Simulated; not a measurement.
# HoKFe2S5, PBE: a self-consistent calculation at fixed positions

Program: an electronic-structure code (development build), plane waves with its own PAW datasets. The cell is a known structure type with other elements put in, then strained and with its atoms displaced. It was generated, and needn't be a real material.

## Input

Lengths are in Å, energies in eV and positions fractional. Keys for the starting density, mixing and convergence are left out.

```yaml
crystal:
  lattice:
    - [4.532136, -0.00025, 0.008488]
    - [-0.000249, 4.525414, -0.00353]
    - [0.016321, -0.006812, 8.661178]
  atoms:
    - { symbol: Ho, position: [0.020956, 0.985479, 0.495937] }
    - { symbol: K, position: [0.002641, 0.008103, 0.005279] }
    - { symbol: Fe, position: [0.47875, 0.529468, 0.27362] }
    - { symbol: Fe, position: [0.495432, 0.489102, 0.730415] }
    - { symbol: S, position: [0.515965, 0.490691, 0.989901] }
    - { symbol: S, position: [0.492011, 0.007971, 0.320249] }
    - { symbol: S, position: [0.49996, 0.979869, 0.6967] }
    - { symbol: S, position: [0.012281, 0.504224, 0.316445] }
    - { symbol: S, position: [0.992319, 0.520062, 0.680974] }
kpoints:
  mp_grid: { grid: [4, 4, 2], shift: [0.5, 0.0, 0.5] }
magnetization:
  spin_polarized: false
scf:
  occupations: { method: fermi_dirac }
  lower_state_search: "off"
hamiltonian:
  pseudopotentials: { kind: paw }
  xc: pbe
basis:
  ecutwfc: 420
```

## Result

- Free energy: -26332.0815 eV per cell, -2925.7868 eV per atom (its zero depends on the PAW datasets)
- Energy extrapolated to zero smearing: -26331.6296 eV per cell
- Valence electrons: 92
- k-points at the start of the run: 16
- Spin: not polarised

Electrons near each atom are the smooth valence density's integral over a sphere (radii in Å: Ho 1.40, K 1.40, Fe 1.40, S 1.32). The spheres may overlap, only waves up to 11 Å⁻¹ are summed, and the values aren't ionic charges.

| Atom | Electrons |
|---|---|
| Ho 1 | 19.04 |
| K 2 | 7.83 |
| Fe 3 | 15.84 |
| Fe 4 | 15.91 |
| S 5 | 5.26 |
| S 6 | 5.46 |
| S 7 | 5.40 |
| S 8 | 5.46 |
| S 9 | 5.41 |

Long-wave Fourier components of the smooth valence density, as its integral over the cell times exp(-iG·r), in electrons:

| h k l | d, Å | Re | Im |
|---|---|---|---|
| 0 0 1 | 8.661 | -18.7 | -0.19 |
| 1 0 0 | 4.532 | -7.83 | -4.45 |
| 0 1 0 | 4.525 | -7.61 | 3.50 |
| 0 0 2 | 4.331 | -9.75 | 2.12 |
| 1 0 1 | 4.022 | -12.3 | 1.66 |
| 0 1 -1 | 4.013 | -12.1 | -1.68 |
| 1 0 -1 | 4.009 | -8.14 | 3.99 |
| 0 1 1 | 4.008 | -7.45 | -3.50 |
| 1 -1 0 | 3.203 | 33.3 | -0.44 |
| 1 1 0 | 3.202 | 34.1 | -0.35 |
| 1 0 2 | 3.137 | 39.7 | -0.71 |
| 0 1 -2 | 3.131 | 38.6 | -0.87 |
| 0 1 2 | 3.126 | 37.9 | -0.96 |
| 1 0 -2 | 3.125 | 38.0 | 1.39 |

This state isn't known to be the ground state.
